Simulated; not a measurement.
# NdSi2Os2, PBE: a self-consistent calculation at fixed positions

Program: an electronic-structure code (development build), plane waves with its own PAW datasets. The cell is a known structure type with other elements put in, then strained and with its atoms displaced. It was generated, and needn't be a real material.

## Input

Lengths are in Å, energies in eV and positions fractional. Keys for the starting density, mixing and convergence are left out.

```yaml
crystal:
  lattice:
    - [0.015828, 4.132431, 0.002596]
    - [4.175248, 0.015828, 0.012284]
    - [2.081248, 2.07111, -4.824382]
  atoms:
    - { symbol: Nd, position: [0.005671, 0.99018, 0.995372] }
    - { symbol: Si, position: [0.367641, 0.360634, 0.258787] }
    - { symbol: Si, position: [0.627854, 0.62384, 0.739989] }
    - { symbol: Os, position: [0.733204, 0.244381, 0.509007] }
    - { symbol: Os, position: [0.253237, 0.752146, 0.503766] }
kpoints:
  mp_grid: { grid: [5, 5, 4], shift: [0.5, 0.0, 0.0] }
magnetization:
  spin_polarized: false
scf:
  occupations: { method: fermi_dirac }
  lower_state_search: "off"
hamiltonian:
  pseudopotentials: { kind: paw }
  xc: pbe
basis:
  ecutwfc: 420
```

## Result

- Free energy: -31373.5897 eV per cell, -6274.7179 eV per atom (its zero depends on the PAW datasets)
- Energy extrapolated to zero smearing: -31373.3396 eV per cell
- Valence electrons: 54
- k-points at the start of the run: 51
- Spin: not polarised

Electrons near each atom are the smooth valence density's integral over a sphere (radii in Å: Nd 1.40, Si 1.40, Os 1.40). The spheres may overlap, only waves up to 11 Å⁻¹ are summed, and the values aren't ionic charges.

| Atom | Electrons |
|---|---|
| Nd 1 | 11.57 |
| Si 2 | 4.10 |
| Si 3 | 4.23 |
| Os 4 | 15.18 |
| Os 5 | 15.18 |

Long-wave Fourier components of the smooth valence density, as its integral over the cell times exp(-iG·r), in electrons:

| h k l | d, Å | Re | Im |
|---|---|---|---|
| 0 0 1 | 4.832 | -15.7 | 1.33 |
| 0 1 0 | 3.841 | 6.55 | 0.41 |
| 0 1 1 | 3.825 | 5.71 | 0.64 |
| 1 0 0 | 3.801 | 4.52 | -0.40 |
| 1 0 1 | 3.798 | 6.97 | -0.10 |
| 1 1 1 | 2.948 | -9.44 | 0.27 |
| 1 -1 0 | 2.926 | -9.44 | -1.27 |
| 0 1 -1 | 2.558 | 5.53 | 0.19 |
| 0 1 2 | 2.543 | 5.89 | 0.68 |
| 1 0 -1 | 2.542 | 7.24 | -0.22 |
| 1 0 2 | 2.539 | 5.58 | 0.15 |
| 1 1 0 | 2.522 | 19.6 | 0.90 |
| 1 1 2 | 2.511 | 19.5 | 0.01 |
| 1 -1 1 | 2.506 | 19.5 | -0.45 |

This state isn't known to be the ground state.
